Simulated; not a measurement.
# Ca2Cu6As5, PBE: a self-consistent calculation at fixed positions

Program: an electronic-structure code (development build), plane waves with its own PAW datasets. The cell is a slab in vacuum. It was generated, and needn't be a real material.

## Input

Lengths are in Å, energies in eV and positions fractional. Keys for the starting density, mixing and convergence are left out.

```yaml
crystal:
  lattice:
    - [4.217627, 0.0, 0.0]
    - [2.221233, -12.659981, 0.0]
    - [0.0, 0.0, 20.57302812]
  atoms:
    - { symbol: Ca, position: [0.335059, 0.316019, 0.47390626] }
    - { symbol: Ca, position: [0.635586, 0.741837, 0.53445979] }
    - { symbol: Cu, position: [0.046596, 0.920769, 0.51187773], spin: 1.0 }
    - { symbol: Cu, position: [0.536398, 0.894482, 0.41316232], spin: 1.0 }
    - { symbol: Cu, position: [0.946635, 0.1273, 0.49364023], spin: 1.0 }
    - { symbol: Cu, position: [0.430869, 0.156423, 0.58683768], spin: 1.0 }
    - { symbol: Cu, position: [0.756779, 0.519615, 0.45160169], spin: 1.0 }
    - { symbol: Cu, position: [0.262497, 0.534977, 0.54816802], spin: 1.0 }
    - { symbol: As, position: [0.487097, 0.030546, 0.49914761] }
    - { symbol: As, position: [0.108839, 0.795419, 0.41809439] }
    - { symbol: As, position: [0.888093, 0.254651, 0.57862462] }
    - { symbol: As, position: [0.174031, 0.612978, 0.44111423] }
    - { symbol: As, position: [0.792694, 0.432518, 0.56357941] }
kpoints:
  mp_grid: { grid: [4, 2, 1], shift: [0.0, 0.0, 0.0] }
magnetization:
  spin_polarized: true
scf:
  occupations: { method: fermi_dirac }
hamiltonian:
  pseudopotentials: { kind: paw }
  xc: pbe
efield:
  axis: 3
  dipole_correction: true
basis:
  ecutwfc: 420
```

## Result

- Free energy: -67664.2324 eV per cell, -5204.9410 eV per atom (its zero depends on the PAW datasets)
- Energy extrapolated to zero smearing: -67664.1484 eV per cell
- Valence electrons: 209
- k-points at the start of the run: 6
- Spin: collinear, with every site's spin moment under 0.01 μB

Electrons near each atom are the smooth valence density's integral over a sphere (radii in Å: Ca 1.40, Cu 1.40, As 1.40). The spheres may overlap, only waves up to 11 Å⁻¹ are summed, and the values aren't ionic charges.

| Atom | Electrons |
|---|---|
| Ca 1 | 8.40 |
| Ca 2 | 8.35 |
| Cu 3 | 18.46 |
| Cu 4 | 18.42 |
| Cu 5 | 18.59 |
| Cu 6 | 18.45 |
| Cu 7 | 18.51 |
| Cu 8 | 18.49 |
| As 9 | 14.23 |
| As 10 | 14.16 |
| As 11 | 14.30 |
| As 12 | 14.21 |
| As 13 | 14.23 |

Long-wave Fourier components of the smooth valence density, as its integral over the cell times exp(-iG·r), in electrons:

| h k l | d, Å | Re | Im |
|---|---|---|---|
| 0 0 1 | 20.573 | -194 | 1.19 |
| 0 1 0 | 12.660 | 7.02 | -1.21 |
| 0 1 1 | 10.782 | 22.0 | -3.12 |
| 0 1 -1 | 10.782 | -34.8 | 5.68 |
| 0 0 2 | 10.287 | 152 | -2.28 |
| 0 1 2 | 7.983 | -42.2 | 5.64 |
| 0 1 -2 | 7.983 | 52.9 | -8.66 |
| 0 0 3 | 6.858 | -95.9 | 3.16 |
| 0 2 0 | 6.330 | 24.8 | -8.87 |
| 0 2 1 | 6.050 | -14.1 | 5.10 |
| 0 2 -1 | 6.050 | -38.0 | 13.8 |
| 0 1 3 | 6.030 | 46.0 | -5.21 |
| 0 1 -3 | 6.030 | -57.0 | 9.25 |
| 0 2 2 | 5.391 | 9.91 | -3.63 |

This state isn't known to be the ground state.
